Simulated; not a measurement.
# B4Yb2C4, a composed functional: a self-consistent calculation at fixed positions

Program: an electronic-structure code (development build), plane waves with its own PAW datasets. The cell is disordered. It was generated, and needn't be a real material.

## Input

Lengths are in Å, energies in eV and positions fractional. Keys for the starting density, mixing and convergence are left out.

```yaml
crystal:
  lattice:
    - [4.627315, -0.937824, -0.118549]
    - [-0.796759, 4.497999, 0.054768]
    - [-0.033311, -0.309605, 4.893439]
  atoms:
    - { symbol: B, position: [0.492967, 0.734371, 0.590926] }
    - { symbol: B, position: [0.889033, 0.192645, 0.135797] }
    - { symbol: B, position: [0.129047, 0.104382, 0.409612] }
    - { symbol: B, position: [0.742392, 0.79029, 0.271294] }
    - { symbol: Yb, position: [0.169146, 0.82313, 0.987713] }
    - { symbol: Yb, position: [0.669996, 0.30121, 0.693335] }
    - { symbol: C, position: [0.132665, 0.491175, 0.448353] }
    - { symbol: C, position: [0.19114, 0.340879, 0.795115] }
    - { symbol: C, position: [0.548726, 0.23446, 0.229065] }
    - { symbol: C, position: [0.677526, 0.850795, 0.9181] }
kpoints:
  mp_grid: { grid: [4, 4, 4], shift: [0.5, 0.0, 0.5] }
magnetization:
  spin_polarized: false
scf:
  occupations: { method: gaussian, width: 0.0173 }
  lower_state_search: "off"
hamiltonian:
  pseudopotentials: { kind: paw }
  xc:
    exchange: { pbe: { weight: 1.0, kappa: 0.764, mu: 0.2621 } }
    correlation: pbesol
basis:
  ecutwfc: 420
```

## Result

- Free energy: -29360.5339 eV per cell, -2936.0534 eV per atom (its zero depends on the PAW datasets)
- Energy extrapolated to zero smearing: -29360.5335 eV per cell
- Valence electrons: 76
- k-points at the start of the run: 32
- Spin: not polarised

Electrons near each atom are the smooth valence density's integral over a sphere (radii in Å: B 1.15, Yb 1.40, C 1.06). The spheres may overlap, only waves up to 11 Å⁻¹ are summed, and the values aren't ionic charges.

| Atom | Electrons |
|---|---|
| B 1 | 3.00 |
| B 2 | 3.12 |
| B 3 | 2.89 |
| B 4 | 2.86 |
| Yb 5 | 22.53 |
| Yb 6 | 22.55 |
| C 7 | 3.77 |
| C 8 | 3.61 |
| C 9 | 3.65 |
| C 10 | 3.93 |

Long-wave Fourier components of the smooth valence density, as its integral over the cell times exp(-iG·r), in electrons:

| h k l | d, Å | Re | Im |
|---|---|---|---|
| 0 0 1 | 4.894 | 11.8 | 17.3 |
| 1 0 0 | 4.390 | -0.31 | 0.45 |
| 0 1 0 | 4.242 | 2.50 | -3.45 |
| 1 -1 0 | 3.837 | -20.1 | -20.9 |
| 1 0 -1 | 3.335 | 20.0 | -8.62 |
| 0 1 -1 | 3.306 | 0.68 | 26.6 |
| 1 0 1 | 3.205 | -0.36 | -22.7 |
| 0 1 1 | 3.114 | 23.5 | 14.1 |
| 1 -1 1 | 3.049 | 4.09 | -18.9 |
| 1 -1 -1 | 2.991 | -12.8 | 0.44 |
| 1 1 0 | 2.608 | 25.0 | 5.24 |
| 0 0 2 | 2.447 | 2.33 | -4.36 |
| 1 1 -1 | 2.362 | 9.69 | -11.3 |
| 2 -1 0 | 2.331 | 0.28 | 0.14 |

This state isn't known to be the ground state.
